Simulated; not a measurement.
# Ba2S6Ta2, r2SCAN with spin-orbit coupling: a self-consistent calculation at fixed positions

Program: an electronic-structure code (development build), plane waves with its own PAW datasets. The cell matches entry 4343774 of the Crystallography Open Database, at 0.989 times its volume per atom.

## Input

Lengths are in Å, energies in eV and positions fractional. Keys for the starting density, mixing and convergence are left out.

```yaml
crystal:
  lattice:
    - [6.820444, 0.0, 0.0]
    - [-3.410222, 5.906678, 0.0]
    - [0.0, 0.0, 5.722558]
  atoms:
    - { symbol: Ba, position: [0.3333, 0.6667, 0.75] }
    - { symbol: Ba, position: [0.6666, 0.3333, 0.25] }
    - { symbol: S, position: [0.1686, 0.3372, 0.25] }
    - { symbol: S, position: [0.8314, 0.1686, 0.75] }
    - { symbol: S, position: [0.6628, 0.8314, 0.25] }
    - { symbol: S, position: [0.8314, 0.6628, 0.75] }
    - { symbol: S, position: [0.1686, 0.8314, 0.25] }
    - { symbol: S, position: [0.3372, 0.1686, 0.75] }
    - { symbol: Ta, position: [0.0, 0.0, 0.0] }
    - { symbol: Ta, position: [0.0, 0.0, 0.5] }
kpoints:
  mp_grid: { grid: [3, 3, 3], shift: [0.0, 0.0, 0.5] }
magnetization:
  noncollinear: true
  spin_orbit: true
scf:
  occupations: { method: gaussian, width: 0.1887 }
hamiltonian:
  pseudopotentials: { kind: paw_fr }
  xc: r2scan
basis:
  ecutwfc: 500
```

## Result

- Free energy: -37193.4748 eV per cell, -3719.3475 eV per atom (its zero depends on the PAW datasets)
- Energy extrapolated to zero smearing: -37193.4360 eV per cell
- Valence electrons: 82
- k-points at the start of the run: 8
- Spin: spinor wavefunctions, with every site's spin moment under 0.01 μB

Electrons near each atom are the smooth valence density's integral over a sphere (radii in Å: Ba 1.40, S 1.32, Ta 1.40). The spheres may overlap, only waves up to 11 Å⁻¹ are summed, and the values aren't ionic charges.

| Atom | Electrons |
|---|---|
| Ba 1 | 7.29 |
| Ba 2 | 7.29 |
| S 3 | 5.51 |
| S 4 | 5.51 |
| S 5 | 5.51 |
| S 6 | 5.51 |
| S 7 | 5.51 |
| S 8 | 5.51 |
| Ta 9 | 11.39 |
| Ta 10 | 11.39 |

Long-wave Fourier components of the smooth valence density, as its integral over the cell times exp(-iG·r), in electrons:

| h k l | d, Å | Re | Im |
|---|---|---|---|
| 0 1 0 | 5.907 | 18.5 | 0.00 |
| 1 0 0 | 5.907 | 18.5 | 0.00 |
| 1 -1 0 | 5.907 | 18.5 | 0.00 |
| 0 1 1 | 4.110 | -2.09 | 0.00 |
| 0 1 -1 | 4.110 | 2.09 | 0.00 |
| 1 0 1 | 4.110 | 2.09 | 0.00 |
| 1 0 -1 | 4.110 | -2.09 | 0.00 |
| 1 -1 1 | 4.110 | -2.09 | 0.00 |
| 1 -1 -1 | 4.110 | 2.09 | 0.00 |
| 1 1 0 | 3.410 | 16.7 | 0.00 |
| 1 -2 0 | 3.410 | 16.7 | 0.00 |
| 2 -1 0 | 3.410 | 16.7 | 0.01 |
| 0 2 0 | 2.953 | 1.79 | 0.00 |
| 2 0 0 | 2.953 | 1.79 | 0.00 |

This state isn't known to be the ground state.
